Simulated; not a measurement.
# Br4F12, a composed functional: a self-consistent calculation at fixed positions

Program: an electronic-structure code (development build), plane waves with its own PAW datasets. The cell is a known structure type with other elements put in, then strained and with its atoms displaced. It was generated, and needn't be a real material.

## Input

Lengths are in Å, energies in eV and positions fractional. Keys for the starting density, mixing and convergence are left out.

```yaml
crystal:
  lattice:
    - [9.242579, 0.018702, 0.003969]
    - [0.012913, 6.348446, -0.020822]
    - [0.002034, -0.015454, 4.720711]
  atoms:
    - { symbol: Br, position: [0.139829, 0.267251, 0.383525] }
    - { symbol: Br, position: [0.357067, 0.744203, 0.895599] }
    - { symbol: Br, position: [0.64638, 0.240179, 0.118725] }
    - { symbol: Br, position: [0.835189, 0.739779, 0.655639] }
    - { symbol: F, position: [0.019028, 0.260842, 0.109528] }
    - { symbol: F, position: [0.462771, 0.749726, 0.608784] }
    - { symbol: F, position: [0.531485, 0.233749, 0.389955] }
    - { symbol: F, position: [0.944092, 0.771208, 0.881293] }
    - { symbol: F, position: [0.163805, 0.564793, 0.359759] }
    - { symbol: F, position: [0.332357, 0.434534, 0.851073] }
    - { symbol: F, position: [0.65723, 0.96483, 0.179213] }
    - { symbol: F, position: [0.836427, 0.021015, 0.637144] }
    - { symbol: F, position: [0.85394, 0.481728, 0.636961] }
    - { symbol: F, position: [0.663249, 0.536595, 0.12069] }
    - { symbol: F, position: [0.332232, 0.043327, 0.820603] }
    - { symbol: F, position: [0.153076, 0.997351, 0.397295] }
kpoints:
  mp_grid: { grid: [2, 3, 4], shift: [0.5, 0.0, 0.0] }
magnetization:
  spin_polarized: false
scf:
  occupations: { method: fermi_dirac }
  lower_state_search: "off"
hamiltonian:
  pseudopotentials: { kind: paw }
  xc: { exchange: { pbe: 0.76, rpw86: 0.24 }, correlation: pbe }
basis:
  ecutwfc: 420
```

## Result

- Free energy: -20862.4482 eV per cell, -1303.9030 eV per atom (its zero depends on the PAW datasets)
- Energy extrapolated to zero smearing: -20862.4476 eV per cell
- Valence electrons: 112
- k-points at the start of the run: 12
- Spin: not polarised

Electrons near each atom are the smooth valence density's integral over a sphere (radii in Å: Br 1.40, F 0.96). The spheres may overlap, only waves up to 11 Å⁻¹ are summed, and the values aren't ionic charges.

| Atom | Electrons |
|---|---|
| Br 1 | 7.23 |
| Br 2 | 6.73 |
| Br 3 | 7.27 |
| Br 4 | 9.15 |
| F 5 | 6.70 |
| F 6 | 6.73 |
| F 7 | 6.75 |
| F 8 | 6.98 |
| F 9 | 6.66 |
| F 10 | 6.59 |
| F 11 | 6.72 |
| F 12 | 6.75 |
| F 13 | 6.83 |
| F 14 | 6.66 |
| F 15 | 6.61 |
| F 16 | 6.74 |

Long-wave Fourier components of the smooth valence density, as its integral over the cell times exp(-iG·r), in electrons:

| h k l | d, Å | Re | Im |
|---|---|---|---|
| 1 0 0 | 9.242 | 0.43 | 1.42 |
| 0 1 0 | 6.348 | 1.12 | -0.38 |
| 1 1 0 | 5.243 | -4.21 | 0.94 |
| 1 -1 0 | 5.223 | 1.98 | 0.82 |
| 0 0 1 | 4.721 | -2.83 | 2.28 |
| 2 0 0 | 4.621 | -4.61 | 2.19 |
| 1 0 1 | 4.205 | -3.64 | 3.57 |
| 1 0 -1 | 4.202 | -6.74 | 1.74 |
| 0 1 -1 | 3.800 | 13.2 | -1.20 |
| 0 1 1 | 3.776 | -20.1 | -0.18 |
| 2 1 0 | 3.743 | -13.4 | -2.91 |
| 2 -1 0 | 3.729 | 14.3 | 1.18 |
| 1 1 -1 | 3.517 | -1.05 | 1.78 |
| 1 -1 1 | 3.513 | 6.94 | 4.97 |

This state isn't known to be the ground state.
